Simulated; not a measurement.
# ClC4H12, r2SCAN: a self-consistent calculation at fixed positions

Program: an electronic-structure code (development build), plane waves with its own PAW datasets. The system is an isolated atom, molecule or cluster in a periodic box.

## Input

Lengths are in Å, energies in eV and positions fractional. Keys for the starting density, mixing and convergence are left out.

```yaml
crystal:
  lattice:
    - [15.774842, 0.0, 0.0]
    - [0.0, 15.774842, 0.0]
    - [0.0, 0.0, 15.774842]
  atoms:
    - { symbol: Cl, position: [0.5, 0.5, 0.5] }
    - { symbol: C, position: [0.614522601, 0.5, 0.5] }
    - { symbol: H, position: [0.637324731, 0.5, 0.565226595] }
    - { symbol: H, position: [0.637324731, 0.443512112, 0.467386702] }
    - { symbol: H, position: [0.637324731, 0.556487888, 0.467386702] }
    - { symbol: C, position: [0.5, 0.614522601, 0.5] }
    - { symbol: H, position: [0.5, 0.637324731, 0.565226595] }
    - { symbol: H, position: [0.556487888, 0.637324731, 0.467386702] }
    - { symbol: H, position: [0.443512112, 0.637324731, 0.467386702] }
    - { symbol: C, position: [0.385477399, 0.5, 0.5] }
    - { symbol: H, position: [0.362675269, 0.5, 0.565226595] }
    - { symbol: H, position: [0.362675269, 0.556487888, 0.467386702] }
    - { symbol: H, position: [0.362675269, 0.443512112, 0.467386702] }
    - { symbol: C, position: [0.5, 0.385477399, 0.5] }
    - { symbol: H, position: [0.5, 0.362675269, 0.565226595] }
    - { symbol: H, position: [0.443512112, 0.362675269, 0.467386702] }
    - { symbol: H, position: [0.556487888, 0.362675269, 0.467386702] }
kpoints:
  mp_grid: { grid: [1, 1, 1], shift: [0.0, 0.0, 0.0] }
magnetization:
  spin_polarized: true
scf:
  occupations: { method: fermi_dirac }
hamiltonian:
  pseudopotentials: { kind: paw }
  xc: r2scan
basis:
  ecutwfc: 500
```

## Result

- Free energy: -2276.7956 eV per cell, -133.9292 eV per atom (its zero depends on the PAW datasets)
- Energy extrapolated to zero smearing: -2276.7888 eV per cell
- Valence electrons: 35
- k-points at the start of the run: 1
- Spin: collinear
- Total spin moment of the cell: about -1.0 μB

Electrons near each atom are the smooth valence density's integral over a sphere (radii in Å: Cl 1.28, C 1.06, H 0.66). The spheres may overlap, only waves up to 11 Å⁻¹ are summed, and the values aren't ionic charges. The spin moments are the program's own, from other spheres that don't overlap.

| Atom | Electrons | Spin moment, μB |
|---|---|---|
| Cl 1 | 7.25 | -0.12 |
| C 2 | 4.57 | -0.04 |
| H 3 | 0.88 | 0.00 |
| H 4 | 0.88 | 0.00 |
| H 5 | 0.88 | 0.00 |
| C 6 | 4.57 | -0.04 |
| H 7 | 0.88 | 0.00 |
| H 8 | 0.88 | 0.00 |
| H 9 | 0.88 | 0.00 |
| C 10 | 4.57 | -0.04 |
| H 11 | 0.88 | 0.00 |
| H 12 | 0.88 | 0.00 |
| H 13 | 0.88 | 0.00 |
| C 14 | 4.57 | -0.04 |
| H 15 | 0.88 | 0.00 |
| H 16 | 0.88 | 0.00 |
| H 17 | 0.88 | 0.00 |

Long-wave Fourier components of the smooth valence density, as its integral over the cell times exp(-iG·r), in electrons:

| h k l | d, Å | Re | Im |
|---|---|---|---|
| 0 0 1 | 15.775 | -33.8 | -0.03 |
| 0 1 0 | 15.775 | -30.0 | 0.00 |
| 1 0 0 | 15.775 | -30.0 | 0.00 |
| 0 1 1 | 11.155 | 29.1 | -0.02 |
| 0 1 -1 | 11.155 | 29.1 | 0.02 |
| 1 0 1 | 11.155 | 29.1 | -0.02 |
| 1 0 -1 | 11.155 | 29.1 | 0.02 |
| 1 1 0 | 11.155 | 25.4 | 0.00 |
| 1 -1 0 | 11.155 | 25.4 | 0.00 |
| 1 1 1 | 9.108 | -24.6 | 0.03 |
| 1 1 -1 | 9.108 | -24.6 | -0.03 |
| 1 -1 1 | 9.108 | -24.6 | 0.03 |
| 1 -1 -1 | 9.108 | -24.6 | -0.03 |
| 0 0 2 | 7.887 | 30.6 | 0.22 |

This state isn't known to be the ground state.
